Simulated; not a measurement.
# Ru4C3, PBE: a self-consistent calculation at fixed positions

Program: an electronic-structure code (development build), plane waves with its own PAW datasets. The cell is a known structure type with other elements put in, then strained and with its atoms displaced. It was generated, and needn't be a real material.

## Input

Lengths are in Å, energies in eV and positions fractional. Keys for the starting density, mixing and convergence are left out.

```yaml
crystal:
  lattice:
    - [3.277461, 0.028389, 0.00883]
    - [-1.614145, 2.800846, -0.014721]
    - [-1.608448, 0.894388, 8.452894]
  atoms:
    - { symbol: Ru, position: [0.084906, 0.865952, 0.378951] }
    - { symbol: Ru, position: [0.861587, 0.138289, 0.613901] }
    - { symbol: C, position: [0.228847, 0.812952, 0.644687] }
    - { symbol: C, position: [0.758935, 0.241767, 0.34868] }
    - { symbol: Ru, position: [0.264733, 0.687903, 0.870462] }
    - { symbol: Ru, position: [0.723805, 0.319699, 0.129941] }
    - { symbol: C, position: [0.972157, 0.99018, 0.998016] }
kpoints:
  mp_grid: { grid: [6, 6, 2], shift: [0.5, 0.5, 0.0] }
magnetization:
  spin_polarized: false
scf:
  occupations: { method: fermi_dirac }
  lower_state_search: "off"
hamiltonian:
  pseudopotentials: { kind: paw }
  xc: pbe
basis:
  ecutwfc: 420
```

## Result

- Free energy: -24263.5855 eV per cell, -3466.2265 eV per atom (its zero depends on the PAW datasets)
- Energy extrapolated to zero smearing: -24263.5146 eV per cell
- Valence electrons: 76
- k-points at the start of the run: 36
- Spin: not polarised

Electrons near each atom are the smooth valence density's integral over a sphere (radii in Å: Ru 1.40, C 1.06). The spheres may overlap, only waves up to 11 Å⁻¹ are summed, and the values aren't ionic charges.

| Atom | Electrons |
|---|---|
| Ru 1 | 16.12 |
| Ru 2 | 16.07 |
| C 3 | 4.48 |
| C 4 | 4.59 |
| Ru 5 | 15.52 |
| Ru 6 | 15.62 |
| C 7 | 3.80 |

Long-wave Fourier components of the smooth valence density, as its integral over the cell times exp(-iG·r), in electrons:

| h k l | d, Å | Re | Im |
|---|---|---|---|
| 0 0 1 | 8.460 | -2.32 | -0.57 |
| 0 0 2 | 4.230 | 2.05 | 0.11 |
| 1 0 0 | 2.836 | 14.0 | 2.67 |
| 0 0 3 | 2.820 | 3.11 | 1.13 |
| 0 1 0 | 2.800 | 7.69 | 0.00 |
| 1 -1 -1 | 2.791 | 11.5 | 2.13 |
| 1 0 -1 | 2.784 | -18.5 | -0.60 |
| 1 -1 0 | 2.749 | -16.8 | -1.47 |
| 0 1 1 | 2.744 | -18.0 | 1.17 |
| 1 0 1 | 2.604 | -1.00 | -2.30 |
| 0 1 -1 | 2.580 | -5.61 | 0.02 |
| 1 -1 -2 | 2.562 | -2.86 | -1.10 |
| 1 0 -2 | 2.487 | -19.2 | -1.44 |
| 1 -1 1 | 2.468 | -20.9 | -2.12 |

This state isn't known to be the ground state.
